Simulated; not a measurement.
# Eu2B2F8, BLYP: a self-consistent calculation at fixed positions

Program: an electronic-structure code (development build), plane waves with its own PAW datasets. The cell is a known structure type with other elements put in, at an estimated volume. It was generated, and needn't be a real material.

## Input

Lengths are in Å, energies in eV and positions fractional. Keys for the starting density, mixing and convergence are left out.

```yaml
crystal:
  lattice:
    - [3.620548, 3.3161, 0.0]
    - [3.620548, -3.3161, 0.0]
    - [0.0, 0.0, -7.193224]
  atoms:
    - { symbol: Eu, position: [0.6552, 0.3448, 0.75] }
    - { symbol: Eu, position: [0.3448, 0.6552, 0.25] }
    - { symbol: B, position: [0.1608, 0.8392, 0.75] }
    - { symbol: B, position: [0.8392, 0.1608, 0.25] }
    - { symbol: F, position: [0.292, 0.708, 0.9154] }
    - { symbol: F, position: [0.708, 0.292, 0.4154] }
    - { symbol: F, position: [0.708, 0.292, 0.0846] }
    - { symbol: F, position: [0.292, 0.708, 0.5846] }
    - { symbol: F, position: [0.1956, 0.1332, 0.75] }
    - { symbol: F, position: [0.8044, 0.8668, 0.25] }
    - { symbol: F, position: [0.1332, 0.1956, 0.25] }
    - { symbol: F, position: [0.8668, 0.8044, 0.75] }
kpoints:
  mp_grid: { grid: [4, 4, 3], shift: [0.0, 0.0, 0.5] }
magnetization:
  spin_polarized: false
scf:
  occupations: { method: fermi_dirac }
  lower_state_search: "off"
hamiltonian:
  pseudopotentials: { kind: paw }
  xc: blyp
basis:
  ecutwfc: 420
```

## Result

- Free energy: -24369.6067 eV per cell, -2030.8006 eV per atom (its zero depends on the PAW datasets)
- Energy extrapolated to zero smearing: -24368.9050 eV per cell
- Valence electrons: 96
- k-points at the start of the run: 14
- Spin: not polarised

Electrons near each atom are the smooth valence density's integral over a sphere (radii in Å: Eu 1.40, B 1.15, F 0.96). The spheres may overlap, only waves up to 11 Å⁻¹ are summed, and the values aren't ionic charges.

| Atom | Electrons |
|---|---|
| Eu 1 | 14.88 |
| Eu 2 | 14.88 |
| B 3 | 4.86 |
| B 4 | 4.86 |
| F 5 | 6.80 |
| F 6 | 6.80 |
| F 7 | 6.80 |
| F 8 | 6.80 |
| F 9 | 6.79 |
| F 10 | 6.79 |
| F 11 | 6.79 |
| F 12 | 6.79 |

Long-wave Fourier components of the smooth valence density, as its integral over the cell times exp(-iG·r), in electrons:

| h k l | d, Å | Re | Im |
|---|---|---|---|
| 0 1 0 | 4.891 | -6.67 | 0.00 |
| 1 0 0 | 4.891 | -6.67 | 0.00 |
| 0 1 1 | 4.045 | 2.96 | 0.00 |
| 0 1 -1 | 4.045 | -2.96 | 0.00 |
| 1 0 1 | 4.045 | -2.96 | 0.00 |
| 1 0 -1 | 4.045 | 2.96 | 0.00 |
| 1 1 0 | 3.620 | 37.5 | 0.00 |
| 0 0 2 | 3.597 | -37.2 | 0.00 |
| 1 -1 0 | 3.316 | -7.60 | 0.00 |
| 1 -1 1 | 3.011 | 23.0 | 0.00 |
| 1 -1 -1 | 3.011 | -23.0 | 0.00 |
| 0 1 2 | 2.897 | -3.78 | 0.00 |
| 0 1 -2 | 2.897 | -3.78 | 0.00 |
| 1 0 2 | 2.897 | -3.78 | 0.00 |

A later search on this cell and these settings reached a state 22 meV per atom lower, so the state above isn't the ground state.
